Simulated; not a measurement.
# Ge6ErCo6, a composed functional: a self-consistent calculation at fixed positions

Program: an electronic-structure code (development build), plane waves with its own PAW datasets. The cell is a known structure type with other elements put in, at an estimated volume. It was generated, and needn't be a real material.

## Input

Lengths are in Å, energies in eV and positions fractional. Keys for the starting density, mixing and convergence are left out.

```yaml
crystal:
  lattice:
    - [2.607836, 4.5169, 0.0]
    - [-2.607836, 4.5169, 0.0]
    - [0.0, 0.0, 8.046626]
  atoms:
    - { symbol: Ge, position: [0.3333, 0.3334, 0.0] }
    - { symbol: Ge, position: [0.6666, 0.6667, 0.0] }
    - { symbol: Ge, position: [0.0, 0.0, 0.3418] }
    - { symbol: Ge, position: [0.0, 0.0, 0.6582] }
    - { symbol: Er, position: [0.0, 0.0, 0.0] }
    - { symbol: Co, position: [0.5, 0.5, 0.2491] }
    - { symbol: Co, position: [0.5, 0.0, 0.2491] }
    - { symbol: Co, position: [0.0, 0.5, 0.2491] }
    - { symbol: Co, position: [0.0, 0.5, 0.7509] }
    - { symbol: Co, position: [0.5, 0.0, 0.7509] }
    - { symbol: Co, position: [0.5, 0.5, 0.7509] }
    - { symbol: Ge, position: [0.3333, 0.3334, 0.5] }
    - { symbol: Ge, position: [0.6666, 0.6667, 0.5] }
kpoints:
  mp_grid: { grid: [4, 4, 3], shift: [0.0, 0.0, 0.0] }
magnetization:
  spin_polarized: false
scf:
  occupations: { method: gaussian, width: 0.2791 }
  lower_state_search: standard
hamiltonian:
  pseudopotentials: { kind: paw }
  xc: { exchange: r2scan, correlation: pbesol }
basis:
  ecutwfc: 500
```

## Result

- Free energy: -68773.1755 eV per cell, -5290.2443 eV per atom (its zero depends on the PAW datasets)
- Energy extrapolated to zero smearing: -68772.8357 eV per cell
- Valence electrons: 208
- k-points at the start of the run: 26 (the crystal's symmetry wasn't imposed)
- Spin: not polarised

Electrons near each atom are the smooth valence density's integral over a sphere (radii in Å: Ge 1.40, Er 1.40, Co 1.39). The spheres may overlap, only waves up to 11 Å⁻¹ are summed, and the values aren't ionic charges.

| Atom | Electrons |
|---|---|
| Ge 1 | 13.20 |
| Ge 2 | 13.20 |
| Ge 3 | 13.02 |
| Ge 4 | 13.02 |
| Er 5 | 20.10 |
| Co 6 | 16.83 |
| Co 7 | 16.83 |
| Co 8 | 16.83 |
| Co 9 | 16.83 |
| Co 10 | 16.83 |
| Co 11 | 16.83 |
| Ge 12 | 13.03 |
| Ge 13 | 13.03 |

Long-wave Fourier components of the smooth valence density, as its integral over the cell times exp(-iG·r), in electrons:

| h k l | d, Å | Re | Im |
|---|---|---|---|
| 0 0 1 | 8.047 | 6.71 | 0.00 |
| 0 1 0 | 4.517 | -11.7 | 0.01 |
| 1 0 0 | 4.517 | -11.7 | -0.01 |
| 1 1 0 | 4.517 | -11.7 | 0.00 |
| 0 0 2 | 4.023 | -33.3 | 0.00 |
| 0 1 1 | 3.939 | 4.62 | 0.00 |
| 0 1 -1 | 3.939 | 4.62 | 0.00 |
| 1 0 1 | 3.939 | 4.62 | 0.00 |
| 1 0 -1 | 3.939 | 4.62 | 0.00 |
| 1 1 1 | 3.939 | 4.62 | 0.00 |
| 1 1 -1 | 3.939 | 4.62 | 0.00 |
| 0 1 2 | 3.004 | 12.6 | 0.01 |
| 0 1 -2 | 3.004 | 12.6 | 0.01 |
| 1 0 2 | 3.004 | 12.6 | -0.01 |

This state isn't known to be the ground state.
